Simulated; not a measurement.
# As2H2Na2, a composed functional +U: a self-consistent calculation at fixed positions

Program: an electronic-structure code (development build), plane waves with its own PAW datasets. The cell is a known structure type with other elements put in, then strained and with its atoms displaced. It was generated, and needn't be a real material.

## Input

Lengths are in Å, energies in eV and positions fractional. Keys for the starting density, mixing and convergence are left out.

```yaml
crystal:
  lattice:
    - [3.84839, -0.044527, 0.1226]
    - [-1.962757, 3.185378, -0.121634]
    - [0.275732, -0.156686, 8.872536]
  atoms:
    - { symbol: As, position: [0.309791, 0.601448, 0.24997] }
    - { symbol: As, position: [0.650984, 0.378117, 0.766839] }
    - { symbol: H, position: [0.342362, 0.7173, 0.76611] }
    - { symbol: H, position: [0.67097, 0.325593, 0.249487] }
    - { symbol: Na, position: [0.960876, 0.992482, 0.003977] }
    - { symbol: Na, position: [0.993634, 0.004732, 0.493147] }
kpoints:
  mp_grid: { grid: [6, 6, 2], shift: [0.0, 0.0, 0.0] }
magnetization:
  spin_polarized: false
scf:
  occupations: { method: fermi_dirac }
  lower_state_search: "off"
hamiltonian:
  pseudopotentials: { kind: paw }
  xc: { exchange: r2scan, correlation: pbe }
  hubbard:
    projectors: all-electron-ortho-atomic
    sites: [{ species: As, l: p, u_eff: 7.7 }]
basis:
  ecutwfc: 500
```

## Result

- Free energy: -12727.5614 eV per cell, -2121.2602 eV per atom (its zero depends on the PAW datasets)
- Energy extrapolated to zero smearing: -12727.5354 eV per cell
- Valence electrons: 50
- k-points at the start of the run: 40
- Spin: not polarised

Electrons near each atom are the smooth valence density's integral over a sphere (radii in Å: As 1.40, H 0.66, Na 1.40). The spheres may overlap, only waves up to 11 Å⁻¹ are summed, and the values aren't ionic charges.

| Atom | Electrons |
|---|---|
| As 1 | 13.90 |
| As 2 | 13.86 |
| H 3 | 0.52 |
| H 4 | 0.52 |
| Na 5 | 8.27 |
| Na 6 | 8.21 |

Eigenvalues of the Hubbard occupation matrices (for one spin):

- As 1 4p: 0.39 0.60 0.94
- As 2 4p: 0.44 0.51 0.95

Long-wave Fourier components of the smooth valence density, as its integral over the cell times exp(-iG·r), in electrons:

| h k l | d, Å | Re | Im |
|---|---|---|---|
| 0 0 1 | 8.855 | 1.63 | -0.69 |
| 0 0 2 | 4.428 | -10.7 | 3.00 |
| 1 -1 0 | 3.316 | 8.43 | 1.58 |
| 1 0 0 | 3.252 | 2.65 | 0.68 |
| 1 -1 1 | 3.182 | 19.4 | 0.50 |
| 0 1 0 | 3.161 | -2.87 | -0.90 |
| 1 0 1 | 3.087 | -17.6 | -0.48 |
| 1 -1 -1 | 3.034 | -19.3 | -0.81 |
| 1 0 -1 | 3.019 | 15.6 | 4.82 |
| 0 1 -1 | 3.011 | -12.6 | -0.69 |
| 0 0 3 | 2.952 | -3.14 | -0.82 |
| 0 1 1 | 2.944 | 10.8 | 0.35 |
| 1 -1 2 | 2.751 | 19.1 | 1.63 |
| 1 0 2 | 2.665 | 20.2 | 2.08 |

A later search on this cell and these settings reached a lower state, so the state above isn't the ground state.
